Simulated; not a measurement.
# ZrK2B2O6, r2SCAN: a self-consistent calculation at fixed positions

Program: an electronic-structure code (development build), plane waves with its own PAW datasets. The cell is strained, with displaced atoms. It was generated, and needn't be a real material.

## Input

Lengths are in Å, energies in eV and positions fractional. Keys for the starting density, mixing and convergence are left out.

```yaml
crystal:
  lattice:
    - [2.441548, 4.561517, -0.143762]
    - [-2.65539, 4.684979, -0.066858]
    - [-0.013722, -3.216572, 6.151431]
  atoms:
    - { symbol: Zr, position: [0.962725, 0.034433, 0.991086] }
    - { symbol: K, position: [0.213494, 0.203767, 0.603821] }
    - { symbol: K, position: [0.806208, 0.783506, 0.366034] }
    - { symbol: B, position: [0.381606, 0.402384, 0.183869] }
    - { symbol: B, position: [0.601046, 0.540145, 0.756658] }
    - { symbol: O, position: [0.21429, 0.289087, 0.217716] }
    - { symbol: O, position: [0.681103, 0.285242, 0.220954] }
    - { symbol: O, position: [0.248389, 0.701279, 0.197964] }
    - { symbol: O, position: [0.313717, 0.733074, 0.804822] }
    - { symbol: O, position: [0.690539, 0.781944, 0.774538] }
    - { symbol: O, position: [0.761942, 0.307706, 0.80958] }
kpoints:
  mp_grid: { grid: [4, 4, 3], shift: [0.0, 0.5, 0.5] }
magnetization:
  spin_polarized: false
scf:
  occupations: { method: fermi_dirac, width: 0.1389 }
  lower_state_search: "off"
hamiltonian:
  pseudopotentials: { kind: paw }
  xc: r2scan
basis:
  ecutwfc: 500
```

## Result

- Free energy: -11016.3833 eV per cell, -1001.4894 eV per atom (its zero depends on the PAW datasets)
- Energy extrapolated to zero smearing: -11016.3833 eV per cell
- Valence electrons: 72
- k-points at the start of the run: 24
- Spin: not polarised

Electrons near each atom are the smooth valence density's integral over a sphere (radii in Å: Zr 1.40, K 1.40, B 1.15, O 0.95). The spheres may overlap, only waves up to 11 Å⁻¹ are summed, and the values aren't ionic charges.

| Atom | Electrons |
|---|---|
| Zr 1 | 10.30 |
| K 2 | 7.89 |
| K 3 | 7.89 |
| B 4 | 5.77 |
| B 5 | 5.75 |
| O 6 | 5.89 |
| O 7 | 6.02 |
| O 8 | 5.93 |
| O 9 | 5.90 |
| O 10 | 5.78 |
| O 11 | 6.20 |

Long-wave Fourier components of the smooth valence density, as the integral over the cell of the density times exp(-iG·r), in electrons:

| h k l | d, Å | Re | Im |
|---|---|---|---|
| 0 0 1 | 6.074 | 8.54 | -0.69 |
| 1 1 -1 | 4.524 | 5.94 | -0.92 |
| 0 1 0 | 4.421 | 2.42 | -1.67 |
| 1 0 0 | 4.204 | 4.06 | 1.03 |
| 0 1 -1 | 4.064 | 6.59 | -3.72 |
| 1 1 0 | 4.043 | 7.67 | -1.07 |
| 1 0 -1 | 4.016 | 7.64 | 4.46 |
| 1 1 -2 | 3.320 | -0.65 | -2.21 |
| 0 1 1 | 3.228 | -1.58 | 1.94 |
| 1 0 1 | 3.080 | -1.66 | -1.45 |
| 0 0 2 | 3.037 | -19.1 | 1.24 |
| 1 0 -2 | 2.868 | 24.7 | -1.44 |
| 0 1 -2 | 2.838 | 22.1 | -3.82 |
| 1 1 1 | 2.799 | 25.9 | 0.77 |

This state isn't known to be the ground state.
